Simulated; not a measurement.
# CrF3K, a composed functional: a self-consistent calculation at fixed positions

Program: an electronic-structure code (development build), plane waves with its own PAW datasets. The cell is a known structure type with other elements put in, at an estimated volume. It was generated, and needn't be a real material.

## Input

Lengths are in Å, energies in eV and positions fractional. Keys for the starting density, mixing and convergence are left out.

```yaml
crystal:
  lattice:
    - [4.21186131, 0.0, 0.0]
    - [0.0, 4.21186131, 0.0]
    - [0.0, 0.0, 4.21186131]
  atoms:
    - { symbol: Cr, position: [0.5, 0.5, 0.5] }
    - { symbol: F, position: [0.0, 0.5, 0.5] }
    - { symbol: F, position: [0.5, 0.0, 0.5] }
    - { symbol: F, position: [0.5, 0.5, 0.0] }
    - { symbol: K, position: [0.0, 0.0, 0.0] }
kpoints:
  mp_grid: { grid: [4, 4, 4], shift: [0.5, 0.5, 0.5] }
magnetization:
  spin_polarized: false
scf:
  occupations: { method: fermi_dirac }
  lower_state_search: "off"
hamiltonian:
  pseudopotentials: { kind: paw }
  xc: { exchange: r2scan, correlation: pbe }
basis:
  ecutwfc: 500
```

## Result

- Free energy: -7356.9237 eV per cell, -1471.3847 eV per atom (its zero depends on the PAW datasets)
- Energy extrapolated to zero smearing: -7356.7967 eV per cell
- Valence electrons: 44
- k-points at the start of the run: 4
- Spin: not polarised

Electrons near each atom are the smooth valence density's integral over a sphere (radii in Å: Cr 1.40, F 0.96, K 1.40). The spheres may overlap, only waves up to 11 Å⁻¹ are summed, and the values aren't ionic charges.

| Atom | Electrons |
|---|---|
| Cr 1 | 13.17 |
| F 2 | 6.75 |
| F 3 | 6.75 |
| F 4 | 6.75 |
| K 5 | 7.80 |

Long-wave Fourier components of the smooth valence density, as its integral over the cell times exp(-iG·r), in electrons:

| h k l | d, Å | Re | Im |
|---|---|---|---|
| 0 0 1 | 4.212 | -10.9 | 0.00 |
| 0 1 0 | 4.212 | -10.9 | 0.00 |
| 1 0 0 | 4.212 | -10.9 | 0.00 |
| 0 1 1 | 2.978 | 8.80 | 0.00 |
| 0 1 -1 | 2.978 | 8.80 | 0.00 |
| 1 0 1 | 2.978 | 8.80 | 0.00 |
| 1 0 -1 | 2.978 | 8.80 | 0.00 |
| 1 1 0 | 2.978 | 8.80 | 0.00 |
| 1 -1 0 | 2.978 | 8.80 | 0.00 |
| 1 1 1 | 2.432 | 10.4 | 0.00 |
| 1 1 -1 | 2.432 | 10.4 | 0.00 |
| 1 -1 1 | 2.432 | 10.4 | 0.00 |
| 1 -1 -1 | 2.432 | 10.4 | 0.00 |
| 0 0 2 | 2.106 | 23.0 | 0.00 |

This state isn't known to be the ground state.
